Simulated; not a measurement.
# C4Zn2N4, Hartree-Fock: a self-consistent calculation at fixed positions

Program: an electronic-structure code (development build), plane waves with its own PAW datasets. The cell is strained, with displaced atoms. It was generated, and needn't be a real material.

## Input

Lengths are in Å, energies in eV and positions fractional. Keys for the starting density, mixing and convergence are left out.

```yaml
crystal:
  lattice:
    - [5.831634, 0.012723, 0.069938]
    - [0.012723, 6.208738, -0.089182]
    - [0.069938, -0.089182, 5.992582]
  atoms:
    - { symbol: C, position: [0.184665, 0.197531, 0.191133] }
    - { symbol: C, position: [0.191717, 0.810151, 0.810065] }
    - { symbol: C, position: [0.813287, 0.813721, 0.185595] }
    - { symbol: C, position: [0.813651, 0.188223, 0.81544] }
    - { symbol: Zn, position: [0.000791, 0.00153, 0.000176] }
    - { symbol: Zn, position: [0.499452, 0.5045, 0.495996] }
    - { symbol: "N", position: [0.296034, 0.300377, 0.298307] }
    - { symbol: "N", position: [0.303976, 0.69848, 0.698655] }
    - { symbol: "N", position: [0.698891, 0.697667, 0.298965] }
    - { symbol: "N", position: [0.697573, 0.297702, 0.70103] }
kpoints:
  mp_grid: { grid: [2, 2, 2], shift: [0, 0, 0] }
magnetization:
  spin_polarized: false
scf:
  occupations: { method: fermi_dirac }
hamiltonian:
  pseudopotentials: { kind: paw }
  xc: hf
basis:
  ecutwfc: 420
```

## Result

The hybrid ran on the mesh above. Its free energy and density were then corrected to a 3×3×3 mesh, by adding the change that a PBE run showed between the two meshes.

- Free energy: -9053.0850 eV per cell, -905.3085 eV per atom (its zero depends on the PAW datasets)
- Valence electrons: 60
- k-points at the start of the run: 8
- Spin: not polarised

Electrons near each atom are the smooth valence density's integral over a sphere (radii in Å: C 1.06, Zn 1.40, N 1.02). The spheres may overlap, only waves up to 11 Å⁻¹ are summed, and the values aren't ionic charges.

| Atom | Electrons |
|---|---|
| C 1 | 4.78 |
| C 2 | 4.66 |
| C 3 | 4.43 |
| C 4 | 4.43 |
| Zn 5 | 12.07 |
| Zn 6 | 11.20 |
| N 7 | 5.49 |
| N 8 | 5.44 |
| N 9 | 5.29 |
| N 10 | 5.27 |

Long-wave Fourier components of the smooth valence density, as the integral over the cell of the density times exp(-iG·r), in electrons:

| h k l | d, Å | Re | Im |
|---|---|---|---|
| 0 1 0 | 6.207 | -0.57 | 0.03 |
| 0 0 1 | 5.989 | -0.25 | -0.32 |
| 1 0 0 | 5.830 | -0.39 | -0.16 |
| 0 1 -1 | 4.375 | 23.0 | -0.87 |
| 1 1 0 | 4.260 | 22.7 | -0.44 |
| 0 1 1 | 4.248 | 22.5 | -0.05 |
| 1 -1 0 | 4.239 | 22.7 | 0.89 |
| 1 0 1 | 4.228 | 22.6 | 0.08 |
| 1 0 -1 | 4.129 | 22.6 | 0.28 |
| 1 -1 1 | 3.523 | 0.53 | -21.8 |
| 1 1 -1 | 3.476 | 0.42 | -20.8 |
| 1 1 1 | 3.467 | 0.26 | 21.1 |
| 1 -1 -1 | 3.401 | 0.23 | 20.9 |
| 0 2 0 | 3.103 | -0.62 | -0.67 |

This state isn't known to be the ground state.
